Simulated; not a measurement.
# Si4Ru6La2, r2SCAN: a self-consistent calculation at fixed positions

Program: an electronic-structure code (development build), plane waves with its own PAW datasets. The cell matches entry 1525421 of the Crystallography Open Database, at 0.967 times its volume per atom.

## Input

Lengths are in Å, energies in eV and positions fractional. Keys for the starting density, mixing and convergence are left out.

```yaml
crystal:
  lattice:
    - [5.61312363, 0.0, 0.0]
    - [-2.80656181, 4.86110746, 0.0]
    - [0.0, 0.0, 7.04112759]
  atoms:
    - { symbol: Si, position: [0.3333, 0.6667, 0.0] }
    - { symbol: Si, position: [0.6666, 0.3333, 0.5] }
    - { symbol: Si, position: [0.6667, 0.3333, 0.0] }
    - { symbol: Si, position: [0.3334, 0.6667, 0.5] }
    - { symbol: Ru, position: [0.48, 0.99, 0.25] }
    - { symbol: Ru, position: [0.49, 0.48, 0.75] }
    - { symbol: Ru, position: [0.01, 0.49, 0.25] }
    - { symbol: Ru, position: [0.52, 0.01, 0.75] }
    - { symbol: Ru, position: [0.51, 0.52, 0.25] }
    - { symbol: Ru, position: [0.99, 0.51, 0.75] }
    - { symbol: La, position: [0.0, 0.0, 0.0] }
    - { symbol: La, position: [0.0, 0.0, 0.5] }
kpoints:
  mp_grid: { grid: [4, 4, 3], shift: [0.0, 0.0, 0.5] }
magnetization:
  spin_polarized: false
scf:
  occupations: { method: fermi_dirac, width: 0.0511 }
  lower_state_search: "off"
hamiltonian:
  pseudopotentials: { kind: paw }
  xc: r2scan
basis:
  ecutwfc: 500
```

## Result

- Free energy: -50437.6018 eV per cell, -4203.1335 eV per atom (its zero depends on the PAW datasets)
- Energy extrapolated to zero smearing: -50437.5682 eV per cell
- Valence electrons: 134
- k-points at the start of the run: 26
- Spin: not polarised

Electrons near each atom are the smooth valence density's integral over a sphere (radii in Å: Si 1.40, Ru 1.40, La 1.40). The spheres may overlap, only waves up to 11 Å⁻¹ are summed, and the values aren't ionic charges.

| Atom | Electrons |
|---|---|
| Si 1 | 4.18 |
| Si 2 | 4.18 |
| Si 3 | 4.18 |
| Si 4 | 4.18 |
| Ru 5 | 15.55 |
| Ru 6 | 15.55 |
| Ru 7 | 15.55 |
| Ru 8 | 15.55 |
| Ru 9 | 15.55 |
| Ru 10 | 15.55 |
| La 11 | 8.26 |
| La 12 | 8.26 |

Long-wave Fourier components of the smooth valence density, as its integral over the cell times exp(-iG·r), in electrons:

| h k l | d, Å | Re | Im |
|---|---|---|---|
| 1 0 0 | 4.861 | -16.5 | 0.00 |
| 1 -1 0 | 4.861 | -16.5 | 0.00 |
| 0 1 0 | 4.861 | -16.5 | 0.00 |
| 1 0 1 | 4.000 | -3.02 | 0.00 |
| 1 0 -1 | 4.000 | 3.03 | 0.00 |
| 1 -1 1 | 4.000 | 3.02 | 0.00 |
| 1 -1 -1 | 4.000 | -3.03 | 0.00 |
| 0 1 1 | 4.000 | 3.03 | 0.00 |
| 0 1 -1 | 4.000 | -3.03 | 0.00 |
| 0 0 2 | 3.521 | -49.7 | 0.00 |
| 1 0 2 | 2.851 | 23.7 | 0.00 |
| 1 0 -2 | 2.851 | 23.7 | 0.00 |
| 1 -1 2 | 2.851 | 23.7 | 0.00 |
| 1 -1 -2 | 2.851 | 23.7 | 0.00 |

This state isn't known to be the ground state.
